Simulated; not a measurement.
# As11PMn2, r2SCAN: a self-consistent calculation at fixed positions

Program: an electronic-structure code (development build), plane waves with its own PAW datasets. The cell is a crystal's, with a point defect. It was generated, and needn't be a real material.

## Input

Lengths are in Å, energies in eV and positions fractional. Keys for the starting density, mixing and convergence are left out.

```yaml
crystal:
  lattice:
    - [8.405017, 0.000118, 0.000347]
    - [5.9e-05, 4.202057, 0.000353]
    - [4.202821, 0.000696, 7.581424]
  atoms:
    - { symbol: As, position: [0.35331, 0.48174, 0.296401] }
    - { symbol: As, position: [0.872322, 0.485224, 0.276216] }
    - { symbol: As, position: [0.119646, 0.987012, 0.275422] }
    - { symbol: As, position: [0.617585, 0.006265, 0.265068] }
    - { symbol: As, position: [0.140642, 0.490433, 0.722812] }
    - { symbol: As, position: [0.632581, 0.487338, 0.724728] }
    - { symbol: As, position: [0.385815, 0.963688, 0.717361] }
    - { symbol: As, position: [0.897212, 0.997769, 0.713282] }
    - { symbol: As, position: [0.006913, 0.983299, 0.996074] }
    - { symbol: As, position: [0.499208, 0.974754, 0.994914] }
    - { symbol: As, position: [0.254403, 0.001913, 0.492456] }
    - { symbol: P, position: [0.753038, 0.018961, 0.502783] }
    - { symbol: Mn, position: [0.260912, 0.512127, 0.994961] }
    - { symbol: Mn, position: [0.741729, 0.504791, 0.002983] }
kpoints:
  mp_grid: { grid: [3, 4, 3], shift: [0.0, 0.0, 0.5] }
magnetization:
  spin_polarized: false
scf:
  occupations: { method: fermi_dirac }
  lower_state_search: "off"
hamiltonian:
  pseudopotentials: { kind: paw }
  xc: r2scan
basis:
  ecutwfc: 500
```

## Result

- Free energy: -62066.0064 eV per cell, -4433.2862 eV per atom (its zero depends on the PAW datasets)
- Energy extrapolated to zero smearing: -62065.8168 eV per cell
- Valence electrons: 200
- k-points at the start of the run: 19
- Spin: not polarised

Electrons near each atom are the smooth valence density's integral over a sphere (radii in Å: As 1.40, P 1.39, Mn 1.40). The spheres may overlap, only waves up to 11 Å⁻¹ are summed, and the values aren't ionic charges.

| Atom | Electrons |
|---|---|
| As 1 | 13.95 |
| As 2 | 13.82 |
| As 3 | 13.88 |
| As 4 | 13.86 |
| As 5 | 13.88 |
| As 6 | 13.86 |
| As 7 | 13.87 |
| As 8 | 13.86 |
| As 9 | 13.82 |
| As 10 | 13.85 |
| As 11 | 14.21 |
| P 12 | 4.38 |
| Mn 13 | 14.04 |
| Mn 14 | 13.98 |

Long-wave Fourier components of the smooth valence density, as its integral over the cell times exp(-iG·r), in electrons:

| h k l | d, Å | Re | Im |
|---|---|---|---|
| 0 0 1 | 7.581 | 17.4 | 0.36 |
| 1 0 1 | 7.351 | -1.20 | 9.90 |
| 1 0 0 | 7.351 | -0.78 | -12.7 |
| 1 0 2 | 4.332 | 2.78 | -9.98 |
| 1 0 -1 | 4.331 | -1.85 | 11.7 |
| 2 0 1 | 4.202 | 14.3 | -0.71 |
| 0 1 0 | 4.202 | 13.9 | 3.23 |
| 0 0 2 | 3.791 | -24.5 | 1.27 |
| 2 0 2 | 3.676 | -16.2 | 1.06 |
| 0 1 1 | 3.675 | -16.4 | 3.80 |
| 2 0 0 | 3.675 | -14.5 | -0.40 |
| 0 1 -1 | 3.675 | -10.4 | 5.75 |
| 1 1 1 | 3.648 | 2.50 | 10.1 |
| 1 -1 0 | 3.648 | -1.91 | -7.38 |

This state isn't known to be the ground state.
